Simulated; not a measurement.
# KF6, a composed functional: a self-consistent calculation at fixed positions

Program: an electronic-structure code (development build), plane waves with its own PAW datasets. The system is an isolated atom, molecule or cluster in a periodic box.

## Input

Lengths are in Å, energies in eV and positions fractional. Keys for the starting density, mixing and convergence are left out.

```yaml
crystal:
  lattice:
    - [11.972759, 0.0, 0.0]
    - [0.0, 12.860339, 0.0]
    - [0.0, 0.0, 12.23182]
  atoms:
    - { symbol: K, position: [0.502747541, 0.503673691, 0.504393487] }
    - { symbol: F, position: [0.330799553, 0.419164984, 0.385274228] }
    - { symbol: F, position: [0.633883356, 0.485393636, 0.323793477] }
    - { symbol: F, position: [0.669200447, 0.590287544, 0.6161552] }
    - { symbol: F, position: [0.372196851, 0.519915086, 0.676206523] }
    - { symbol: F, position: [0.564310702, 0.307968816, 0.566767321] }
    - { symbol: F, position: [0.436168692, 0.692031184, 0.434186688] }
kpoints:
  mp_grid: { grid: [1, 1, 1], shift: [0.0, 0.0, 0.0] }
magnetization:
  spin_polarized: false
scf:
  occupations: { method: fermi_dirac, width: 0.0839 }
  lower_state_search: "off"
hamiltonian:
  pseudopotentials: { kind: paw }
  xc:
    exchange: { pbe: { weight: 1.0, kappa: 0.786, mu: 0.2744 } }
    correlation: pbesol
basis:
  ecutwfc: 420
```

## Result

- Free energy: -6423.1659 eV per cell, -917.5951 eV per atom (its zero depends on the PAW datasets)
- Energy extrapolated to zero smearing: -6422.5988 eV per cell
- Valence electrons: 51
- k-points at the start of the run: 1
- Spin: not polarised

Electrons near each atom are the smooth valence density's integral over a sphere (radii in Å: K 1.40, F 0.96). The spheres may overlap, only waves up to 11 Å⁻¹ are summed, and the values aren't ionic charges.

| Atom | Electrons |
|---|---|
| K 1 | 7.81 |
| F 2 | 6.32 |
| F 3 | 6.32 |
| F 4 | 6.32 |
| F 5 | 6.33 |
| F 6 | 6.32 |
| F 7 | 6.32 |

Long-wave Fourier components of the smooth valence density, as its integral over the cell times exp(-iG·r), in electrons:

| h k l | d, Å | Re | Im |
|---|---|---|---|
| 0 1 0 | 12.860 | -39.0 | 0.78 |
| 0 0 1 | 12.232 | -37.5 | 0.32 |
| 1 0 0 | 11.973 | -37.2 | 0.34 |
| 0 1 1 | 8.863 | 26.4 | -0.66 |
| 0 1 -1 | 8.863 | 28.0 | -0.43 |
| 1 1 0 | 8.763 | 27.3 | -0.69 |
| 1 -1 0 | 8.763 | 27.3 | 0.38 |
| 1 0 1 | 8.556 | 27.3 | -0.64 |
| 1 0 -1 | 8.556 | 29.6 | 0.25 |
| 1 1 1 | 7.124 | -23.2 | 0.70 |
| 1 1 -1 | 7.124 | -17.5 | 0.19 |
| 1 -1 1 | 7.124 | -19.1 | 0.07 |
| 1 -1 -1 | 7.124 | -19.7 | -0.73 |
| 0 2 0 | 6.430 | 16.8 | -1.16 |

This state isn't known to be the ground state.
